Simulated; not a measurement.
# Si2O4, a composed functional: a self-consistent calculation at fixed positions

Program: an electronic-structure code (development build), plane waves with its own PAW datasets. The cell matches entry 9012691 of the Crystallography Open Database, at 1.037 times its volume per atom.

## Input

Lengths are in Å, energies in eV and positions fractional. Keys for the starting density, mixing and convergence are left out.

```yaml
crystal:
  lattice:
    - [4.22860326, 0.0, 0.0]
    - [0.0, 4.22860326, 0.0]
    - [0.0, 0.0, 2.69823618]
  atoms:
    - { symbol: Si, position: [0.0, 0.0, 0.0] }
    - { symbol: Si, position: [0.5, 0.5, 0.5] }
    - { symbol: O, position: [0.30608, 0.30608, 0.0] }
    - { symbol: O, position: [0.19392, 0.80608, 0.5] }
    - { symbol: O, position: [0.69392, 0.69392, 0.0] }
    - { symbol: O, position: [0.80608, 0.19392, 0.5] }
kpoints:
  mp_grid: { grid: [4, 4, 7], shift: [0.5, 0.5, 0.0] }
magnetization:
  spin_polarized: false
scf:
  occupations: { method: fermi_dirac }
  lower_state_search: "off"
hamiltonian:
  pseudopotentials: { kind: paw }
  xc: { exchange: { slater: 0.82, rpw86: 0.18 }, correlation: lda }
total_charge: -2
basis:
  ecutwfc: 420
```

## Result

- Free energy: -3448.6930 eV per cell, -574.7822 eV per atom (its zero depends on the PAW datasets)
- Energy extrapolated to zero smearing: -3448.6531 eV per cell
- Valence electrons: 34
- k-points at the start of the run: 12
- Spin: not polarised

Electrons near each atom are the smooth valence density's integral over a sphere (radii in Å: Si 1.40, O 0.95). The spheres may overlap, only waves up to 11 Å⁻¹ are summed, and the values aren't ionic charges.

| Atom | Electrons |
|---|---|
| Si 1 | 6.77 |
| Si 2 | 6.77 |
| O 3 | 6.09 |
| O 4 | 6.09 |
| O 5 | 6.09 |
| O 6 | 6.09 |

Long-wave Fourier components of the smooth valence density, as its integral over the cell times exp(-iG·r), in electrons:

| h k l | d, Å | Re | Im |
|---|---|---|---|
| 1 1 0 | 2.990 | 4.27 | 0.00 |
| 1 -1 0 | 2.990 | 4.27 | 0.00 |
| 0 1 1 | 2.275 | -4.21 | 0.00 |
| 0 1 -1 | 2.275 | -4.21 | 0.00 |
| 1 0 1 | 2.275 | -4.21 | 0.00 |
| 1 0 -1 | 2.275 | -4.21 | 0.00 |
| 0 2 0 | 2.114 | -9.68 | 0.00 |
| 2 0 0 | 2.114 | -9.68 | 0.00 |
| 1 1 1 | 2.003 | -11.0 | 0.00 |
| 1 1 -1 | 2.003 | -11.0 | 0.00 |
| 1 -1 1 | 2.003 | 11.0 | 0.00 |
| 1 -1 -1 | 2.003 | 11.0 | 0.00 |
| 1 2 0 | 1.891 | 7.07 | 0.00 |
| 1 -2 0 | 1.891 | -7.07 | 0.00 |

This state isn't known to be the ground state.
